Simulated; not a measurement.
# Cd2I4, HSE06: a self-consistent calculation at fixed positions

Program: an electronic-structure code (development build), plane waves with its own PAW datasets. The cell is strained, with displaced atoms. It was generated, and needn't be a real material.

## Input

Lengths are in Å, energies in eV and positions fractional. Keys for the starting density, mixing and convergence are left out.

```yaml
crystal:
  lattice:
    - [4.378742, -0.072049, -0.007986]
    - [-2.251767, 3.869548, -0.000608]
    - [-0.025748, -0.017129, 13.621733]
  atoms:
    - { symbol: Cd, position: [0.36916, 0.82577, 0.005273] }
    - { symbol: Cd, position: [0.717046, 0.329304, 0.529903] }
    - { symbol: I, position: [0.363947, 0.595497, 0.393924] }
    - { symbol: I, position: [0.589171, 0.33867, 0.86008] }
    - { symbol: I, position: [0.043077, 0.05336, 0.625391] }
    - { symbol: I, position: [0.031764, 0.085182, 0.131852] }
kpoints:
  mp_grid: { grid: [3, 3, 1], shift: [0, 0, 0] }
magnetization:
  spin_polarized: false
scf:
  occupations: { method: fermi_dirac }
hamiltonian:
  pseudopotentials: { kind: paw }
  xc: hse06
basis:
  ecutwfc: 420
```

## Result

The hybrid ran on the mesh above. Its free energy and density were then corrected to a 5×5×2 mesh, by adding the change that a PBE run showed between the two meshes.

- Free energy: -46589.8636 eV per cell, -7764.9773 eV per atom (its zero depends on the PAW datasets)
- Valence electrons: 108
- k-points at the start of the run: 5
- Spin: not polarised

Electrons near each atom are the smooth valence density's integral over a sphere (radii in Å: Cd 1.40, I 1.40). The spheres may overlap, only waves up to 11 Å⁻¹ are summed, and the values aren't ionic charges.

| Atom | Electrons |
|---|---|
| Cd 1 | 18.49 |
| Cd 2 | 18.60 |
| I 3 | 15.10 |
| I 4 | 15.09 |
| I 5 | 15.17 |
| I 6 | 15.08 |

Long-wave Fourier components of the smooth valence density, as its integral over the cell times exp(-iG·r), in electrons:

| h k l | d, Å | Re | Im |
|---|---|---|---|
| 0 0 1 | 13.622 | -2.61 | 5.02 |
| 0 0 2 | 6.811 | 34.4 | -8.32 |
| 0 0 3 | 4.540 | -4.77 | 2.66 |
| 1 -1 0 | 3.856 | -1.48 | -1.09 |
| 0 1 0 | 3.832 | 5.17 | -13.5 |
| 1 0 0 | 3.748 | -8.19 | -4.49 |
| 1 -1 -1 | 3.712 | -25.8 | 1.27 |
| 1 -1 1 | 3.708 | 15.6 | -3.54 |
| 0 1 -1 | 3.691 | 3.55 | 13.3 |
| 0 1 1 | 3.686 | 29.8 | 13.4 |
| 1 0 -1 | 3.618 | 5.17 | -10.2 |
| 1 0 1 | 3.610 | -20.4 | -17.2 |
| 0 0 4 | 3.405 | -17.6 | -8.81 |
| 1 -1 -2 | 3.358 | -25.9 | 14.9 |

This state isn't known to be the ground state.
